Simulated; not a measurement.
# O4Ag2Ga2, Hartree-Fock: a self-consistent calculation at fixed positions

Program: an electronic-structure code (development build), plane waves with its own PAW datasets. The cell is strained, with displaced atoms. It was generated, and needn't be a real material.

## Input

Lengths are in Å, energies in eV and positions fractional. Keys for the starting density, mixing and convergence are left out.

```yaml
crystal:
  lattice:
    - [3.097034, 0.020449, 0.004059]
    - [-1.530808, 2.654373, -0.002884]
    - [0.016566, -0.004027, 12.490731]
  atoms:
    - { symbol: O, position: [0.388978, 0.67123, 0.082244] }
    - { symbol: O, position: [0.612234, 0.285828, 0.572496] }
    - { symbol: O, position: [0.349168, 0.653301, 0.42306] }
    - { symbol: O, position: [0.731839, 0.395877, 0.927339] }
    - { symbol: Ag, position: [0.385783, 0.695987, 0.248107] }
    - { symbol: Ag, position: [0.653892, 0.313708, 0.743669] }
    - { symbol: Ga, position: [0.006712, 0.984252, 0.999635] }
    - { symbol: Ga, position: [0.036787, 0.979195, 0.503926] }
kpoints:
  mp_grid: { grid: [4, 4, 1], shift: [0, 0, 0] }
magnetization:
  spin_polarized: false
scf:
  occupations: { method: fermi_dirac, width: 0.0484 }
hamiltonian:
  pseudopotentials: { kind: paw }
  xc: hf
basis:
  ecutwfc: 420
```

## Result

The hybrid ran on the mesh above. Its free energy and density were then corrected to a 7×7×2 mesh, by adding the change that a PBE run showed between the two meshes.

- Free energy: -24794.1345 eV per cell, -3099.2668 eV per atom (its zero depends on the PAW datasets)
- Valence electrons: 88
- k-points at the start of the run: 10
- Spin: not polarised

Electrons near each atom are the smooth valence density's integral over a sphere (radii in Å: O 0.95, Ag 1.40, Ga 1.40). The spheres may overlap, only waves up to 11 Å⁻¹ are summed, and the values aren't ionic charges.

| Atom | Electrons |
|---|---|
| O 1 | 5.87 |
| O 2 | 5.92 |
| O 3 | 5.85 |
| O 4 | 5.87 |
| Ag 5 | 18.11 |
| Ag 6 | 18.00 |
| Ga 7 | 12.69 |
| Ga 8 | 12.82 |

Long-wave Fourier components of the smooth valence density, as the integral over the cell of the density times exp(-iG·r), in electrons:

| h k l | d, Å | Re | Im |
|---|---|---|---|
| 0 0 1 | 12.491 | -0.60 | -0.21 |
| 0 0 2 | 6.245 | 2.35 | -2.44 |
| 0 0 3 | 4.164 | 0.73 | 0.74 |
| 0 0 4 | 3.123 | 37.8 | 2.16 |
| 1 0 0 | 2.693 | -8.31 | 0.45 |
| 0 1 0 | 2.664 | -0.43 | 2.67 |
| 1 -1 0 | 2.662 | -0.71 | -2.45 |
| 1 0 1 | 2.634 | -20.7 | 6.55 |
| 1 0 -1 | 2.631 | 25.1 | -0.35 |
| 0 1 -1 | 2.606 | -29.0 | 2.05 |
| 0 1 1 | 2.605 | 25.8 | 1.60 |
| 1 -1 1 | 2.605 | 28.2 | 0.05 |
| 1 -1 -1 | 2.602 | -26.3 | 4.89 |
| 0 0 5 | 2.498 | -1.89 | 2.14 |

This state isn't known to be the ground state.
